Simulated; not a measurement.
# Hg2Sm2Cs2Se6, PBE: a self-consistent calculation at fixed positions

Program: an electronic-structure code (development build), plane waves with its own PAW datasets. The cell is strained, with displaced atoms. It was generated, and needn't be a real material.

## Input

Lengths are in Å, energies in eV and positions fractional. Keys for the starting density, mixing and convergence are left out.

```yaml
crystal:
  lattice:
    - [4.26695, -0.047059, -0.028457]
    - [2.220418, -8.300591, -0.149307]
    - [0.073807, -0.189628, -11.34416]
  atoms:
    - { symbol: Hg, position: [0.458677, 0.086211, 0.750312] }
    - { symbol: Hg, position: [0.542144, 0.909894, 0.254509] }
    - { symbol: Sm, position: [0.005168, 0.991236, 0.001533] }
    - { symbol: Sm, position: [0.00348, 0.994771, 0.500629] }
    - { symbol: Cs, position: [0.74532, 0.50991, 0.74674] }
    - { symbol: Cs, position: [0.258907, 0.486068, 0.250604] }
    - { symbol: Se, position: [0.368926, 0.246035, 0.955187] }
    - { symbol: Se, position: [0.630556, 0.750358, 0.456403] }
    - { symbol: Se, position: [0.622573, 0.749235, 0.043204] }
    - { symbol: Se, position: [0.37605, 0.246256, 0.545645] }
    - { symbol: Se, position: [0.066028, 0.877884, 0.746471] }
    - { symbol: Se, position: [0.935284, 0.12986, 0.244761] }
kpoints:
  mp_grid: { grid: [5, 2, 2], shift: [0.5, 0.0, 0.5] }
magnetization:
  spin_polarized: false
scf:
  occupations: { method: fermi_dirac }
  lower_state_search: "off"
hamiltonian:
  pseudopotentials: { kind: paw }
  xc: pbe
basis:
  ecutwfc: 420
```

## Result

- Free energy: -88277.3621 eV per cell, -7356.4468 eV per atom (its zero depends on the PAW datasets)
- Energy extrapolated to zero smearing: -88276.5452 eV per cell
- Valence electrons: 186
- k-points at the start of the run: 10
- Spin: not polarised

Electrons near each atom are the smooth valence density's integral over a sphere (radii in Å: Hg 1.40, Sm 1.40, Cs 1.40, Se 1.40). The spheres may overlap, only waves up to 11 Å⁻¹ are summed, and the values aren't ionic charges.

| Atom | Electrons |
|---|---|
| Hg 1 | 18.60 |
| Hg 2 | 18.56 |
| Sm 3 | 13.58 |
| Sm 4 | 13.59 |
| Cs 5 | 6.69 |
| Cs 6 | 6.69 |
| Se 7 | 14.94 |
| Se 8 | 15.00 |
| Se 9 | 14.96 |
| Se 10 | 14.99 |
| Se 11 | 15.01 |
| Se 12 | 14.96 |

Long-wave Fourier components of the smooth valence density, as its integral over the cell times exp(-iG·r), in electrons:

| h k l | d, Å | Re | Im |
|---|---|---|---|
| 0 0 1 | 11.339 | -0.50 | 0.27 |
| 0 1 0 | 8.272 | 67.3 | 0.92 |
| 0 1 1 | 6.790 | 13.0 | 0.29 |
| 0 1 -1 | 6.581 | -13.3 | -1.44 |
| 0 0 2 | 5.669 | -1.11 | -1.16 |
| 0 1 2 | 4.750 | -12.1 | 1.34 |
| 0 1 -2 | 4.607 | -10.6 | 1.93 |
| 1 1 0 | 4.152 | -21.0 | -1.18 |
| 0 2 0 | 4.136 | -6.82 | 1.21 |
| 1 0 0 | 4.110 | -20.3 | -0.73 |
| 0 2 1 | 3.927 | 2.67 | 0.74 |
| 1 1 1 | 3.925 | -17.9 | -1.08 |
| 1 1 -1 | 3.873 | 19.0 | -0.61 |
| 1 0 1 | 3.869 | 19.1 | -0.99 |

This state isn't known to be the ground state.
